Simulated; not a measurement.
# Te4Au2I2, r2SCAN: a self-consistent calculation at fixed positions

Program: an electronic-structure code (development build), plane waves with its own PAW datasets. The cell is strained, with displaced atoms. It was generated, and needn't be a real material.

## Input

Lengths are in Å, energies in eV and positions fractional. Keys for the starting density, mixing and convergence are left out.

```yaml
crystal:
  lattice:
    - [3.890082, 0.08834, -0.077519]
    - [0.273971, 12.80118, -0.001758]
    - [-0.090611, -0.000663, 4.732178]
  atoms:
    - { symbol: Te, position: [0.525527, 0.078823, 0.186286] }
    - { symbol: Te, position: [0.492693, 0.415418, 0.169158] }
    - { symbol: Te, position: [0.465781, 0.922968, 0.810056] }
    - { symbol: Te, position: [0.475037, 0.573485, 0.816332] }
    - { symbol: Au, position: [0.995695, 0.006045, 0.511346] }
    - { symbol: Au, position: [0.977744, 0.502745, 0.48187] }
    - { symbol: I, position: [0.005742, 0.236343, 0.712563] }
    - { symbol: I, position: [0.000127, 0.739453, 0.258145] }
kpoints:
  mp_grid: { grid: [5, 2, 4], shift: [0.5, 0.5, 0.5] }
magnetization:
  spin_polarized: false
scf:
  occupations: { method: fermi_dirac }
  lower_state_search: "off"
hamiltonian:
  pseudopotentials: { kind: paw }
  xc: r2scan
basis:
  ecutwfc: 500
```

## Result

- Free energy: -69362.3936 eV per cell, -8670.2992 eV per atom (its zero depends on the PAW datasets)
- Energy extrapolated to zero smearing: -69362.3714 eV per cell
- Valence electrons: 136
- k-points at the start of the run: 20
- Spin: not polarised

Electrons near each atom are the smooth valence density's integral over a sphere (radii in Å: Te 1.40, Au 1.40, I 1.40). The spheres may overlap, only waves up to 11 Å⁻¹ are summed, and the values aren't ionic charges.

| Atom | Electrons |
|---|---|
| Te 1 | 14.14 |
| Te 2 | 14.12 |
| Te 3 | 14.16 |
| Te 4 | 14.12 |
| Au 5 | 18.10 |
| Au 6 | 17.97 |
| I 7 | 15.09 |
| I 8 | 15.08 |

Long-wave Fourier components of the smooth valence density, as its integral over the cell times exp(-iG·r), in electrons:

| h k l | d, Å | Re | Im |
|---|---|---|---|
| 0 1 0 | 12.792 | 0.43 | -1.45 |
| 0 2 0 | 6.396 | 34.6 | -5.50 |
| 0 0 1 | 4.729 | -14.0 | -0.40 |
| 0 1 1 | 4.437 | 3.53 | 5.82 |
| 0 1 -1 | 4.434 | -6.76 | -2.38 |
| 0 3 0 | 4.264 | -0.32 | -1.34 |
| 1 0 0 | 3.885 | 8.04 | -0.97 |
| 0 2 1 | 3.805 | -14.3 | 4.39 |
| 0 2 -1 | 3.801 | -14.2 | 1.51 |
| 1 1 0 | 3.764 | 2.45 | 0.48 |
| 1 -1 0 | 3.673 | -1.47 | -0.77 |
| 1 2 0 | 3.387 | -16.5 | -4.44 |
| 1 -2 0 | 3.257 | -20.4 | 6.25 |
| 0 4 0 | 3.198 | 29.8 | 2.81 |

This state isn't known to be the ground state.
